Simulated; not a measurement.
# In2N2, a composed functional: a self-consistent calculation at fixed positions

Program: an electronic-structure code (development build), plane waves with its own PAW datasets. The cell is a slab in vacuum. It was generated, and needn't be a real material.

## Input

Lengths are in Å, energies in eV and positions fractional. Keys for the starting density, mixing and convergence are left out.

```yaml
crystal:
  lattice:
    - [5.680432, 0.0, 0.0]
    - [-0.02289, -3.440973, 0.0]
    - [0.0, 0.0, 18.02800747]
  atoms:
    - { symbol: In, position: [0.995504, 0.496143, 0.4714886] }
    - { symbol: In, position: [0.484684, 0.008076, 0.5285114] }
    - { symbol: "N", position: [0.379585, 0.502755, 0.4732121] }
    - { symbol: "N", position: [0.855343, 0.99765, 0.52842215] }
kpoints:
  mp_grid: { grid: [3, 5, 1], shift: [0.0, 0.5, 0.0] }
magnetization:
  spin_polarized: false
scf:
  occupations: { method: fermi_dirac }
  lower_state_search: "off"
hamiltonian:
  pseudopotentials: { kind: paw }
  xc: { exchange: r2scan, correlation: pbesol }
efield:
  axis: 3
  dipole_correction: true
basis:
  ecutwfc: 500
```

## Result

- Free energy: -12010.4374 eV per cell, -3002.6094 eV per atom (its zero depends on the PAW datasets)
- Energy extrapolated to zero smearing: -12010.4366 eV per cell
- Valence electrons: 36
- k-points at the start of the run: 8
- Spin: not polarised

Electrons near each atom are the smooth valence density's integral over a sphere (radii in Å: In 1.40, N 1.02). The spheres may overlap, only waves up to 11 Å⁻¹ are summed, and the values aren't ionic charges.

| Atom | Electrons |
|---|---|
| In 1 | 11.51 |
| In 2 | 11.68 |
| N 3 | 4.79 |
| N 4 | 4.76 |

Long-wave Fourier components of the smooth valence density, as its integral over the cell times exp(-iG·r), in electrons:

| h k l | d, Å | Re | Im |
|---|---|---|---|
| 0 0 1 | 18.028 | -34.9 | 0.05 |
| 0 0 2 | 9.014 | 31.7 | -0.10 |
| 0 0 3 | 6.009 | -27.1 | 0.13 |
| 1 0 0 | 5.680 | -0.47 | -0.23 |
| 1 0 1 | 5.418 | -0.55 | -2.28 |
| 1 0 -1 | 5.418 | 1.47 | 2.73 |
| 1 0 2 | 4.806 | 1.45 | 4.54 |
| 1 0 -2 | 4.806 | -2.35 | -4.98 |
| 0 0 4 | 4.507 | 21.6 | -0.14 |
| 1 0 3 | 4.128 | -2.16 | -6.33 |
| 1 0 -3 | 4.128 | 3.00 | 6.77 |
| 0 0 5 | 3.606 | -16.0 | 0.13 |
| 1 0 4 | 3.531 | 2.62 | 7.56 |
| 1 0 -4 | 3.531 | -3.38 | -7.98 |

This state isn't known to be the ground state.
